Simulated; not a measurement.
# O, a composed functional: a self-consistent calculation at fixed positions

Program: an electronic-structure code (development build), plane waves with its own PAW datasets. The system is an isolated atom, molecule or cluster in a periodic box.

## Input

Lengths are in Å, energies in eV and positions fractional. Keys for the starting density, mixing and convergence are left out.

```yaml
crystal:
  lattice:
    - [10.003276, 0.0, 0.0]
    - [0.0, 11.97862, 0.0]
    - [0.0, 0.0, 8.808946]
  atoms:
    - { symbol: O, position: [0.150937, 0.809478, 0.147581] }
kpoints:
  mp_grid: { grid: [1, 1, 1], shift: [0.0, 0.0, 0.0] }
magnetization:
  spin_polarized: false
scf:
  occupations: { method: fermi_dirac }
  lower_state_search: "off"
hamiltonian:
  pseudopotentials: { kind: paw }
  xc: { exchange: { rpw86: 0.65, pbe: 0.35 }, correlation: lyp }
basis:
  ecutwfc: 420
```

## Result

- Free energy: -564.9820 eV per cell, -564.9820 eV per atom (its zero depends on the PAW datasets)
- Energy extrapolated to zero smearing: -564.7910 eV per cell
- Valence electrons: 6
- k-points at the start of the run: 1
- Spin: not polarised

Electrons near each atom are the smooth valence density's integral over a sphere (radii in Å: O 0.95). The spheres may overlap, only waves up to 11 Å⁻¹ are summed, and the values aren't ionic charges.

| Atom | Electrons |
|---|---|
| O 1 | 4.98 |

Long-wave Fourier components of the smooth valence density, as its integral over the cell times exp(-iG·r), in electrons:

| h k l | d, Å | Re | Im |
|---|---|---|---|
| 0 1 0 | 11.979 | 2.14 | 5.45 |
| 1 0 0 | 10.003 | 3.37 | -4.70 |
| 0 0 1 | 8.809 | 3.44 | -4.58 |
| 1 1 0 | 7.678 | 5.47 | 1.39 |
| 1 -1 0 | 7.678 | -3.07 | -4.74 |
| 0 1 1 | 7.097 | 5.39 | 1.49 |
| 0 1 -1 | 7.097 | -2.94 | 4.75 |
| 1 0 1 | 6.611 | -1.66 | -5.28 |
| 1 0 -1 | 6.611 | 5.53 | -0.12 |
| 0 2 0 | 5.989 | -3.99 | 3.70 |
| 1 1 1 | 5.788 | 4.20 | -3.39 |
| 1 1 -1 | 5.788 | 2.08 | 4.98 |
| 1 -1 1 | 5.788 | -5.39 | -0.37 |
| 1 -1 -1 | 5.788 | 1.86 | -5.07 |

This state isn't known to be the ground state.
